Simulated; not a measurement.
# Zn2Au2, LDA: a self-consistent calculation at fixed positions

Program: an electronic-structure code (development build), plane waves with its own PAW datasets. The cell is a known structure type with other elements put in, at an estimated volume. It was generated, and needn't be a real material.

## Input

Lengths are in Å, energies in eV and positions fractional. Keys for the starting density, mixing and convergence are left out.

```yaml
crystal:
  lattice:
    - [4.40229, 0.0, 0.0]
    - [0.0, 2.914225, 0.0]
    - [0.0, 0.0, 4.494595]
  atoms:
    - { symbol: Zn, position: [0.25, 0.0, 0.312] }
    - { symbol: Zn, position: [0.75, 0.0, 0.688] }
    - { symbol: Au, position: [0.25, 0.5, 0.812] }
    - { symbol: Au, position: [0.75, 0.5, 0.188] }
kpoints:
  mp_grid: { grid: [4, 6, 4], shift: [0.0, 0.5, 0.0] }
magnetization:
  spin_polarized: false
scf:
  occupations: { method: fermi_dirac, width: 0.0371 }
  lower_state_search: "off"
hamiltonian:
  pseudopotentials: { kind: paw }
  xc: lda
basis:
  ecutwfc: 420
```

## Result

- Free energy: -32223.1361 eV per cell, -8055.7840 eV per atom (its zero depends on the PAW datasets)
- Energy extrapolated to zero smearing: -32223.1314 eV per cell
- Valence electrons: 62
- k-points at the start of the run: 27
- Spin: not polarised

Electrons near each atom are the smooth valence density's integral over a sphere (radii in Å: Zn 1.40, Au 1.40). The spheres may overlap, only waves up to 11 Å⁻¹ are summed, and the values aren't ionic charges.

| Atom | Electrons |
|---|---|
| Zn 1 | 11.49 |
| Zn 2 | 11.49 |
| Au 3 | 18.09 |
| Au 4 | 18.09 |

Long-wave Fourier components of the smooth valence density, as its integral over the cell times exp(-iG·r), in electrons:

| h k l | d, Å | Re | Im |
|---|---|---|---|
| 0 0 1 | 4.495 | 3.86 | 0.00 |
| 1 0 1 | 3.145 | 6.55 | 0.00 |
| 1 0 -1 | 3.145 | -6.55 | 0.00 |
| 0 1 0 | 2.914 | -6.20 | 0.00 |
| 0 1 1 | 2.445 | -12.8 | 0.00 |
| 0 1 -1 | 2.445 | -12.8 | 0.00 |
| 0 0 2 | 2.247 | -21.9 | 0.00 |
| 2 0 0 | 2.201 | -30.0 | 0.00 |
| 1 1 1 | 2.138 | -26.8 | 0.00 |
| 1 1 -1 | 2.138 | 26.8 | 0.00 |
| 1 -1 1 | 2.138 | -26.8 | 0.00 |
| 1 -1 -1 | 2.138 | 26.8 | 0.00 |
| 1 0 2 | 2.002 | 18.8 | 0.00 |
| 1 0 -2 | 2.002 | -18.8 | 0.00 |

This state isn't known to be the ground state.
